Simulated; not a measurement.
# Zn2Fe4O8, PBE: a self-consistent calculation at fixed positions

Program: an electronic-structure code (development build), plane waves with its own PAW datasets. The cell is strained, with displaced atoms. It was generated, and needn't be a real material.

## Input

Lengths are in Å, energies in eV and positions fractional. Keys for the starting density, mixing and convergence are left out.

```yaml
crystal:
  lattice:
    - [0.013296, 4.224411, 4.306588]
    - [4.210648, 0.068164, 4.25172]
    - [4.236847, 4.195743, 0.041964]
  atoms:
    - { symbol: Zn, position: [0.989643, 0.008435, 0.991222] }
    - { symbol: Zn, position: [0.260064, 0.252513, 0.235261] }
    - { symbol: Fe, position: [0.640218, 0.592236, 0.597844] }
    - { symbol: Fe, position: [0.113623, 0.626775, 0.608802] }
    - { symbol: Fe, position: [0.623849, 0.583871, 0.172168] }
    - { symbol: Fe, position: [0.650716, 0.104716, 0.649103] }
    - { symbol: O, position: [0.418614, 0.345664, 0.407259] }
    - { symbol: O, position: [0.39903, 0.898314, 0.843859] }
    - { symbol: O, position: [0.385899, 0.382486, 0.83619] }
    - { symbol: O, position: [0.880736, 0.374296, 0.881448] }
    - { symbol: O, position: [0.851552, 0.365667, 0.371473] }
    - { symbol: O, position: [0.840424, 0.873324, 0.892374] }
    - { symbol: O, position: [0.381075, 0.827887, 0.371254] }
    - { symbol: O, position: [0.877725, 0.868899, 0.438673] }
kpoints:
  mp_grid: { grid: [4, 4, 4], shift: [0.0, 0.5, 0.5] }
magnetization:
  spin_polarized: false
scf:
  occupations: { method: fermi_dirac }
  lower_state_search: "off"
hamiltonian:
  pseudopotentials: { kind: paw }
  xc: pbe
basis:
  ecutwfc: 420
```

## Result

- Free energy: -29093.4088 eV per cell, -2078.1006 eV per atom (its zero depends on the PAW datasets)
- Energy extrapolated to zero smearing: -29093.1179 eV per cell
- Valence electrons: 136
- k-points at the start of the run: 32
- Spin: not polarised

Electrons near each atom are the smooth valence density's integral over a sphere (radii in Å: Zn 1.40, Fe 1.40, O 0.95). The spheres may overlap, only waves up to 11 Å⁻¹ are summed, and the values aren't ionic charges.

| Atom | Electrons |
|---|---|
| Zn 1 | 12.08 |
| Zn 2 | 11.51 |
| Fe 3 | 15.86 |
| Fe 4 | 16.41 |
| Fe 5 | 16.58 |
| Fe 6 | 16.87 |
| O 7 | 5.65 |
| O 8 | 5.56 |
| O 9 | 5.66 |
| O 10 | 5.66 |
| O 11 | 5.75 |
| O 12 | 5.68 |
| O 13 | 5.66 |
| O 14 | 5.73 |

Long-wave Fourier components of the smooth valence density, as the integral over the cell of the density times exp(-iG·r), in electrons:

| h k l | d, Å | Re | Im |
|---|---|---|---|
| 1 1 1 | 4.917 | -18.9 | -11.4 |
| 1 0 0 | 4.895 | -9.89 | 16.2 |
| 0 0 1 | 4.852 | -15.4 | 9.45 |
| 0 1 0 | 4.811 | -12.2 | 5.02 |
| 1 1 0 | 4.257 | 5.09 | 1.65 |
| 0 1 1 | 4.217 | 7.44 | 0.85 |
| 1 0 1 | 4.175 | 0.61 | 0.81 |
| 2 1 1 | 3.016 | 17.3 | -8.68 |
| 1 0 -1 | 3.001 | 17.4 | -5.86 |
| 1 2 1 | 2.991 | 17.8 | -3.51 |
| 1 1 2 | 2.981 | 19.0 | 5.77 |
| 1 -1 0 | 2.953 | 15.9 | -3.42 |
| 0 1 -1 | 2.947 | 18.7 | -12.8 |
| 2 2 1 | 2.577 | 20.5 | -19.5 |

This state isn't known to be the ground state. Spin polarisation was switched off, and a magnetic state may lie much lower.
